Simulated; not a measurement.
# Ga2Cu, a composed functional: a self-consistent calculation at fixed positions

Program: an electronic-structure code (development build), plane waves with its own PAW datasets. The cell matches entry 1524302 of the Crystallography Open Database, at 0.976 times its volume per atom.

## Input

Lengths are in Å, energies in eV and positions fractional. Keys for the starting density, mixing and convergence are left out.

```yaml
crystal:
  lattice:
    - [2.807006, 0.0, 0.0]
    - [0.0, 2.807006, 0.0]
    - [0.0, 0.0, 5.791558]
  atoms:
    - { symbol: Ga, position: [0.5, 0.5, 0.295] }
    - { symbol: Ga, position: [0.5, 0.5, 0.705] }
    - { symbol: Cu, position: [0.0, 0.0, 0.0], spin: 1.0 }
kpoints:
  mp_grid: { grid: [4, 4, 2], shift: [0, 0, 0] }
magnetization:
  spin_polarized: true
scf:
  occupations: { method: fermi_dirac }
hamiltonian:
  pseudopotentials: { kind: paw }
  xc: { exchange: pbe, correlation: pbe, exx: { coeff: 0.37, omega: 0.3 } }
basis:
  ecutwfc: 420
```

## Result

The hybrid ran on the mesh above. Its free energy and density were then corrected to a 6×6×3 mesh, by adding the change that a PBE run showed between the two meshes.

- Free energy: -14191.4065 eV per cell, -4730.4688 eV per atom (its zero depends on the PAW datasets)
- Valence electrons: 45
- k-points at the start of the run: 12
- Spin: collinear, with every site's spin moment under 0.01 μB

Electrons near each atom are the smooth valence density's integral over a sphere (radii in Å: Ga 1.40, Cu 1.40). The spheres may overlap, only waves up to 11 Å⁻¹ are summed, and the values aren't ionic charges.

| Atom | Electrons |
|---|---|
| Ga 1 | 12.15 |
| Ga 2 | 12.15 |
| Cu 3 | 18.81 |

Long-wave Fourier components of the smooth valence density, as its integral over the cell times exp(-iG·r), in electrons:

| h k l | d, Å | Re | Im |
|---|---|---|---|
| 0 0 1 | 5.792 | 11.1 | 0.00 |
| 0 0 2 | 2.896 | -0.57 | 0.00 |
| 0 1 0 | 2.807 | -3.30 | 0.00 |
| 1 0 0 | 2.807 | -3.30 | 0.00 |
| 0 1 1 | 2.526 | 18.0 | 0.00 |
| 0 1 -1 | 2.526 | 18.0 | 0.00 |
| 1 0 1 | 2.526 | 18.0 | 0.00 |
| 1 0 -1 | 2.526 | 18.0 | 0.00 |
| 0 1 2 | 2.015 | 23.2 | 0.00 |
| 0 1 -2 | 2.015 | 23.2 | 0.00 |
| 1 0 2 | 2.015 | 23.2 | 0.00 |
| 1 0 -2 | 2.015 | 23.2 | 0.00 |
| 1 1 0 | 1.985 | 25.2 | 0.00 |
| 1 -1 0 | 1.985 | 25.2 | 0.00 |

This state isn't known to be the ground state.
